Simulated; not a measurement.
# CrSn, a composed functional +U: a self-consistent calculation at fixed positions

Program: an electronic-structure code (development build), plane waves with its own PAW datasets. The cell is a known structure type with other elements put in, then strained and with its atoms displaced. It was generated, and needn't be a real material.

## Input

Lengths are in Å, energies in eV and positions fractional. Keys for the starting density, mixing and convergence are left out.

```yaml
crystal:
  lattice:
    - [0.019411, 2.542773, 2.561858]
    - [2.512954, 0.00112, 2.580149]
    - [2.504847, 2.552957, 0.009227]
  atoms:
    - { symbol: Cr, position: [0.982886, 0.027546, 0.96286] }
    - { symbol: Sn, position: [0.506373, 0.489709, 0.470617] }
kpoints:
  mp_grid: { grid: [6, 6, 6], shift: [0.0, 0.0, 0.0] }
magnetization:
  spin_polarized: false
scf:
  occupations: { method: fermi_dirac }
  lower_state_search: "off"
hamiltonian:
  pseudopotentials: { kind: paw }
  xc: { exchange: rpw86, correlation: pbe }
  hubbard:
    projectors: all-electron-ortho-atomic
    sites: [{ species: Cr, l: d, u_eff: 5.24 }]
basis:
  ecutwfc: 420
```

## Result

- Free energy: -9465.4864 eV per cell, -4732.7432 eV per atom (its zero depends on the PAW datasets)
- Energy extrapolated to zero smearing: -9465.4152 eV per cell
- Valence electrons: 28
- k-points at the start of the run: 112
- Spin: not polarised

Electrons near each atom are the smooth valence density's integral over a sphere (radii in Å: Cr 1.40, Sn 1.40). The spheres may overlap, only waves up to 11 Å⁻¹ are summed, and the values aren't ionic charges.

| Atom | Electrons |
|---|---|
| Cr 1 | 13.75 |
| Sn 2 | 12.75 |

Eigenvalues of the Hubbard occupation matrices (for one spin):

- Cr 1 3d: 0.44 0.45 0.46 0.73 0.74

Long-wave Fourier components of the smooth valence density, as its integral over the cell times exp(-iG·r), in electrons:

| h k l | d, Å | Re | Im |
|---|---|---|---|
| 1 1 1 | 2.941 | 1.34 | -0.12 |
| 0 1 0 | 2.939 | 1.18 | -2.14 |
| 0 0 1 | 2.927 | 1.19 | 0.69 |
| 1 0 0 | 2.911 | 1.27 | 1.33 |
| 1 1 0 | 2.566 | 15.4 | -0.38 |
| 1 0 1 | 2.547 | 14.8 | 3.81 |
| 0 1 1 | 2.499 | 14.8 | 2.17 |
| 0 1 -1 | 1.811 | 9.93 | -2.88 |
| 2 1 1 | 1.805 | 10.1 | 2.36 |
| 1 2 1 | 1.800 | 10.2 | 1.18 |
| 1 1 2 | 1.788 | 9.42 | 3.96 |
| 1 0 -1 | 1.781 | 10.1 | -1.71 |
| 1 -1 0 | 1.780 | 9.96 | 1.15 |
| 1 2 0 | 1.548 | 1.20 | -1.45 |

This state isn't known to be the ground state.
